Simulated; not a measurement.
# Cs4F8O2Te2, PBE: a self-consistent calculation at fixed positions

Program: an electronic-structure code (development build), plane waves with its own PAW datasets. The cell is strained, with displaced atoms. It was generated, and needn't be a real material.

## Input

Lengths are in Å, energies in eV and positions fractional. Keys for the starting density, mixing and convergence are left out.

```yaml
crystal:
  lattice:
    - [6.454139, 0.0402, -0.064043]
    - [3.183116, -7.058321, -0.018808]
    - [0.068595, 0.012944, -6.950098]
  atoms:
    - { symbol: Cs, position: [0.562583, 0.874438, 0.760011] }
    - { symbol: Cs, position: [0.433022, 0.124919, 0.243848] }
    - { symbol: F, position: [0.110405, 0.216124, 0.954436] }
    - { symbol: F, position: [0.893223, 0.781072, 0.451678] }
    - { symbol: F, position: [0.338432, 0.786294, 0.048579] }
    - { symbol: F, position: [0.663872, 0.225747, 0.548109] }
    - { symbol: F, position: [0.88892, 0.777046, 0.046759] }
    - { symbol: F, position: [0.111604, 0.218535, 0.55498] }
    - { symbol: F, position: [0.670043, 0.21178, 0.941196] }
    - { symbol: F, position: [0.340295, 0.77871, 0.437629] }
    - { symbol: Cs, position: [0.240526, 0.511805, 0.745607] }
    - { symbol: Cs, position: [0.752674, 0.496027, 0.251659] }
    - { symbol: O, position: [0.766195, 0.462428, 0.760991] }
    - { symbol: O, position: [0.21946, 0.553173, 0.250854] }
    - { symbol: Te, position: [0.89858, 0.206779, 0.751858] }
    - { symbol: Te, position: [0.108305, 0.790176, 0.259835] }
kpoints:
  mp_grid: { grid: [3, 3, 3], shift: [0.0, 0.5, 0.5] }
magnetization:
  spin_polarized: false
scf:
  occupations: { method: gaussian, width: 0.1359 }
  lower_state_search: "off"
hamiltonian:
  pseudopotentials: { kind: paw }
  xc: pbe
total_charge: -1
basis:
  ecutwfc: 420
```

## Result

- Free energy: -44242.0605 eV per cell, -2765.1288 eV per atom (its zero depends on the PAW datasets)
- Energy extrapolated to zero smearing: -44242.0299 eV per cell
- Valence electrons: 137
- k-points at the start of the run: 14
- Spin: not polarised

Electrons near each atom are the smooth valence density's integral over a sphere (radii in Å: Cs 1.40, F 0.96, O 0.95, Te 1.40). The spheres may overlap, only waves up to 11 Å⁻¹ are summed, and the values aren't ionic charges.

| Atom | Electrons |
|---|---|
| Cs 1 | 6.75 |
| Cs 2 | 6.74 |
| F 3 | 6.75 |
| F 4 | 6.78 |
| F 5 | 6.74 |
| F 6 | 6.73 |
| F 7 | 6.73 |
| F 8 | 6.77 |
| F 9 | 6.78 |
| F 10 | 6.78 |
| Cs 11 | 6.73 |
| Cs 12 | 6.73 |
| O 13 | 5.76 |
| O 14 | 5.91 |
| Te 15 | 14.97 |
| Te 16 | 15.35 |

Long-wave Fourier components of the smooth valence density, as its integral over the cell times exp(-iG·r), in electrons:

| h k l | d, Å | Re | Im |
|---|---|---|---|
| 0 1 0 | 7.078 | 2.60 | 1.06 |
| 0 0 1 | 6.949 | 0.37 | 0.12 |
| 1 0 0 | 5.899 | 18.2 | -0.35 |
| 1 1 0 | 5.844 | 17.9 | -0.98 |
| 0 1 -1 | 4.968 | -33.7 | -0.65 |
| 0 1 1 | 4.950 | 35.5 | -0.29 |
| 1 0 1 | 4.541 | -22.0 | 1.31 |
| 1 1 1 | 4.509 | 18.0 | -1.71 |
| 1 0 -1 | 4.455 | 20.7 | 0.56 |
| 1 1 -1 | 4.437 | -21.0 | -1.40 |
| 1 -1 0 | 3.832 | -20.6 | -0.25 |
| 1 2 0 | 3.787 | -19.6 | -0.69 |
| 0 2 0 | 3.539 | -44.8 | -1.83 |
| 0 0 2 | 3.474 | -8.48 | 3.17 |

This state isn't known to be the ground state.
